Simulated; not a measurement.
# HoH2, PBE: a self-consistent calculation at fixed positions

Program: an electronic-structure code (development build), plane waves with its own PAW datasets. The cell is a known structure type with other elements put in, then strained and with its atoms displaced. It was generated, and needn't be a real material.

## Input

Lengths are in Å, energies in eV and positions fractional. Keys for the starting density, mixing and convergence are left out.

```yaml
crystal:
  lattice:
    - [-0.003437, 2.596439, 2.597774]
    - [2.573874, -0.010818, 2.605155]
    - [2.567705, 2.59765, -0.004649]
  atoms:
    - { symbol: Ho, position: [0.974318, 0.02368, 0.000179], spin: 4.0 }
    - { symbol: H, position: [0.217465, 0.262441, 0.25354] }
    - { symbol: H, position: [0.707, 0.785997, 0.719794] }
kpoints:
  mp_grid: { grid: [6, 6, 6], shift: [0.0, 0.0, 0.5] }
magnetization:
  spin_polarized: true
scf:
  occupations: { method: methfessel_paxton, width: 0.1857 }
hamiltonian:
  pseudopotentials: { kind: paw }
  xc: pbe
basis:
  ecutwfc: 420
```

## Result

- Free energy: -11352.9386 eV per cell, -3784.3129 eV per atom (its zero depends on the PAW datasets)
- Energy extrapolated to zero smearing: -11352.9361 eV per cell
- Valence electrons: 23
- k-points at the start of the run: 108
- Spin: collinear
- Total spin moment of the cell: about 3.7 μB

Electrons near each atom are the smooth valence density's integral over a sphere (radii in Å: Ho 1.40, H 0.66). The spheres may overlap, only waves up to 11 Å⁻¹ are summed, and the values aren't ionic charges. The spin moments are the program's own, from other spheres that don't overlap.

| Atom | Electrons | Spin moment, μB |
|---|---|---|
| Ho 1 | 18.90 | 3.59 |
| H 2 | 0.70 | 0.00 |
| H 3 | 0.70 | 0.00 |

Long-wave Fourier components of the smooth valence density, as the integral over the cell of the density times exp(-iG·r), in electrons:

| h k l | d, Å | Re | Im |
|---|---|---|---|
| 0 1 0 | 3.003 | 13.5 | -2.02 |
| 0 0 1 | 2.994 | 13.3 | -0.03 |
| 1 0 0 | 2.992 | 13.2 | 2.15 |
| 1 1 1 | 2.987 | 13.6 | 0.17 |
| 1 1 0 | 2.604 | 10.8 | 0.03 |
| 1 0 1 | 2.602 | 10.7 | 1.50 |
| 0 1 1 | 2.572 | 10.6 | -1.71 |
| 0 1 -1 | 1.845 | 9.18 | -1.44 |
| 2 1 1 | 1.836 | 9.05 | 1.78 |
| 1 -1 0 | 1.833 | 8.75 | 2.87 |
| 1 2 1 | 1.831 | 9.12 | -1.13 |
| 1 0 -1 | 1.829 | 9.06 | 1.48 |
| 1 1 2 | 1.826 | 9.13 | 0.29 |
| 1 -1 1 | 1.571 | 6.10 | 1.93 |

This state isn't known to be the ground state. An open f shell has many self-consistent states, and a run often ends in a higher one.
